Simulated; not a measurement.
# Pb8Pt2, LDA: a self-consistent calculation at fixed positions

Program: an electronic-structure code (development build), plane waves with its own PAW datasets. The cell is strained, with displaced atoms. It was generated, and needn't be a real material.

## Input

Lengths are in Å, energies in eV and positions fractional. Keys for the starting density, mixing and convergence are left out.

```yaml
crystal:
  lattice:
    - [6.49602, 0.049281, 0.052693]
    - [0.049281, 6.623233, -0.041763]
    - [0.047269, -0.037464, 5.989966]
  atoms:
    - { symbol: Pb, position: [0.184475, 0.647091, 0.259903] }
    - { symbol: Pb, position: [0.3334, 0.168551, 0.238518] }
    - { symbol: Pb, position: [0.83492, 0.336921, 0.26291] }
    - { symbol: Pb, position: [0.674998, 0.844665, 0.242484] }
    - { symbol: Pb, position: [0.156883, 0.337211, 0.734102] }
    - { symbol: Pb, position: [0.310941, 0.816179, 0.750323] }
    - { symbol: Pb, position: [0.821276, 0.687914, 0.757635] }
    - { symbol: Pb, position: [0.659579, 0.180619, 0.767448] }
    - { symbol: Pt, position: [0.983767, 0.99092, 0.01705] }
    - { symbol: Pt, position: [0.517277, 0.480071, 0.000967] }
kpoints:
  mp_grid: { grid: [3, 3, 3], shift: [0.0, 0.5, 0.0] }
magnetization:
  spin_polarized: false
scf:
  occupations: { method: fermi_dirac }
  lower_state_search: "off"
hamiltonian:
  pseudopotentials: { kind: paw }
  xc: lda
basis:
  ecutwfc: 420
```

## Result

- Free energy: -117309.7081 eV per cell, -11730.9708 eV per atom (its zero depends on the PAW datasets)
- Energy extrapolated to zero smearing: -117309.6362 eV per cell
- Valence electrons: 148
- k-points at the start of the run: 14
- Spin: not polarised

Electrons near each atom are the smooth valence density's integral over a sphere (radii in Å: Pb 1.40, Pt 1.40). The spheres may overlap, only waves up to 11 Å⁻¹ are summed, and the values aren't ionic charges.

| Atom | Electrons |
|---|---|
| Pb 1 | 12.07 |
| Pb 2 | 12.09 |
| Pb 3 | 12.09 |
| Pb 4 | 12.13 |
| Pb 5 | 12.03 |
| Pb 6 | 12.04 |
| Pb 7 | 12.11 |
| Pb 8 | 12.14 |
| Pt 9 | 17.09 |
| Pt 10 | 17.13 |

Long-wave Fourier components of the smooth valence density, as its integral over the cell times exp(-iG·r), in electrons:

| h k l | d, Å | Re | Im |
|---|---|---|---|
| 0 1 0 | 6.622 | -1.66 | -1.34 |
| 1 0 0 | 6.495 | 0.35 | 2.83 |
| 0 0 1 | 5.989 | 31.8 | -1.83 |
| 1 1 0 | 4.673 | 10.1 | 5.39 |
| 1 -1 0 | 4.602 | 8.94 | -0.28 |
| 0 1 -1 | 4.470 | 4.10 | 0.78 |
| 1 0 1 | 4.439 | -2.24 | 4.62 |
| 0 1 1 | 4.414 | 0.44 | -2.16 |
| 1 0 -1 | 4.368 | -2.28 | 5.00 |
| 1 1 1 | 3.689 | 24.8 | 4.33 |
| 1 -1 1 | 3.686 | 28.1 | -4.69 |
| 1 1 -1 | 3.679 | 24.7 | 2.34 |
| 1 -1 -1 | 3.614 | 23.4 | -3.22 |
| 0 2 0 | 3.311 | -10.5 | 5.60 |

This state isn't known to be the ground state.
